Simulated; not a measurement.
# Fe2Pd2, LDA: a self-consistent calculation at fixed positions

Program: an electronic-structure code (development build), plane waves with its own PAW datasets. The cell is a known structure type with other elements put in, at an estimated volume. It was generated, and needn't be a real material.

## Input

Lengths are in Å, energies in eV and positions fractional. Keys for the starting density, mixing and convergence are left out.

```yaml
crystal:
  lattice:
    - [3.729952, 0.0, 0.0]
    - [0.0, 3.729952, 0.0]
    - [0.0, 0.0, 3.236682]
  atoms:
    - { symbol: Fe, position: [0.0, 0.0, 0.0], spin: 3.13, spin_axis: [0.72839, -0.66816, -0.15168] }
    - { symbol: Pd, position: [0.0, 0.5, 0.5] }
    - { symbol: Pd, position: [0.5, 0.0, 0.5] }
    - { symbol: Fe, position: [0.5, 0.5, 0.0], spin: 3.13, spin_axis: [0.62617, -0.23451, 0.74359] }
kpoints:
  mp_grid: { grid: [5, 5, 6], shift: [0.5, 0.5, 0.0] }
magnetization:
  noncollinear: true
  spin_orbit: false
scf:
  occupations: { method: fermi_dirac, width: 0.0587 }
hamiltonian:
  pseudopotentials: { kind: paw }
  xc: lda
basis:
  ecutwfc: 420
```

## Result

The moments were held by a constraint that the input above leaves out: spin_locking {"lock_directions": true}.

- Free energy: -22528.0456 eV per cell, -5632.0114 eV per atom (its zero depends on the PAW datasets)
- Energy extrapolated to zero smearing: -22528.0165 eV per cell
- Valence electrons: 68
- k-points at the start of the run: 24
- Spin: spinor wavefunctions
- Total spin moment of the cell: about (4.1, -2.7, 1.8) μB

Electrons near each atom are the smooth valence density's integral over a sphere (radii in Å: Fe 1.40, Pd 1.40). The spheres may overlap, only waves up to 11 Å⁻¹ are summed, and the values aren't ionic charges. The spin moments are the program's own, under a smooth weight round each atom that overlaps its neighbours', so an atom can show some of a neighbour's spin and they needn't add up to the total.

| Atom | Electrons | Spin moment (x, y, z), μB |
|---|---|---|
| Fe 1 | 16.33 | 1.81, -1.65, -0.36 |
| Pd 2 | 17.97 | 0.30, -0.20, 0.13 |
| Pd 3 | 17.97 | 0.30, -0.20, 0.13 |
| Fe 4 | 16.33 | 1.55, -0.59, 1.83 |

Long-wave Fourier components of the smooth valence density, as its integral over the cell times exp(-iG·r), in electrons:

| h k l | d, Å | Re | Im |
|---|---|---|---|
| 0 0 1 | 3.237 | -0.73 | 0.00 |
| 1 1 0 | 2.638 | 0.34 | 0.00 |
| 1 -1 0 | 2.638 | 0.34 | 0.00 |
| 1 1 1 | 2.045 | 32.3 | 0.00 |
| 1 1 -1 | 2.045 | 32.3 | 0.00 |
| 1 -1 1 | 2.045 | 32.3 | 0.00 |
| 1 -1 -1 | 2.045 | 32.3 | 0.00 |
| 0 2 0 | 1.865 | 28.7 | 0.00 |
| 2 0 0 | 1.865 | 28.7 | 0.00 |
| 0 0 2 | 1.618 | 23.2 | 0.00 |
| 0 2 1 | 1.616 | 3.18 | 0.00 |
| 0 2 -1 | 1.616 | 3.18 | 0.00 |
| 2 0 1 | 1.616 | 3.18 | 0.00 |
| 2 0 -1 | 1.616 | 3.18 | 0.00 |
